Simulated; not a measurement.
# LuNaS2, r2SCAN: a self-consistent calculation at fixed positions

Program: an electronic-structure code (development build), plane waves with its own PAW datasets. The cell matches entry 2019541 of the Crystallography Open Database, at 0.968 times its volume per atom.

## Input

Lengths are in Å, energies in eV and positions fractional. Keys for the starting density, mixing and convergence are left out.

```yaml
crystal:
  lattice:
    - [1.92473802, 1.11125189, 6.54622649]
    - [-1.92473802, 1.11125189, 6.54622649]
    - [0.0, -2.22249389, 6.54622649]
  atoms:
    - { symbol: Lu, position: [0.5, 0.5, 0.5] }
    - { symbol: Na, position: [0.0, 0.0, 0.0] }
    - { symbol: S, position: [0.24146, 0.24146, 0.24146] }
    - { symbol: S, position: [0.75854, 0.75854, 0.75854] }
kpoints:
  mp_grid: { grid: [6, 6, 6], shift: [0.5, 0.5, 0.5] }
magnetization:
  spin_polarized: false
scf:
  occupations: { method: fermi_dirac, width: 0.0131 }
  lower_state_search: "off"
hamiltonian:
  pseudopotentials: { kind: paw }
  xc: r2scan
basis:
  ecutwfc: 500
```

## Result

- Free energy: -18052.3752 eV per cell, -4513.0938 eV per atom (its zero depends on the PAW datasets)
- Energy extrapolated to zero smearing: -18052.3752 eV per cell
- Valence electrons: 46
- k-points at the start of the run: 28
- Spin: not polarised

Electrons near each atom are the smooth valence density's integral over a sphere (radii in Å: Lu 1.40, Na 1.40, S 1.32). The spheres may overlap, only waves up to 11 Å⁻¹ are summed, and the values aren't ionic charges.

| Atom | Electrons |
|---|---|
| Lu 1 | 22.90 |
| Na 2 | 8.29 |
| S 3 | 5.49 |
| S 4 | 5.49 |

Long-wave Fourier components of the smooth valence density, as its integral over the cell times exp(-iG·r), in electrons:

| h k l | d, Å | Re | Im |
|---|---|---|---|
| 1 1 1 | 6.546 | -16.0 | 0.00 |
| 0 0 1 | 3.287 | -10.8 | 0.00 |
| 0 1 0 | 3.287 | -10.8 | 0.00 |
| 1 0 0 | 3.287 | -10.8 | 0.00 |
| 2 2 2 | 3.273 | 19.0 | 0.00 |
| 0 1 1 | 3.157 | 18.6 | 0.00 |
| 1 0 1 | 3.157 | 18.6 | 0.00 |
| 1 1 0 | 3.157 | 18.6 | 0.00 |
| 1 1 2 | 2.758 | 27.3 | 0.00 |
| 1 2 1 | 2.758 | 27.3 | 0.00 |
| 2 1 1 | 2.758 | 27.3 | 0.00 |
| 2 1 2 | 2.542 | -8.21 | 0.00 |
| 1 2 2 | 2.542 | -8.21 | 0.00 |
| 2 2 1 | 2.542 | -8.21 | 0.00 |

This state isn't known to be the ground state.
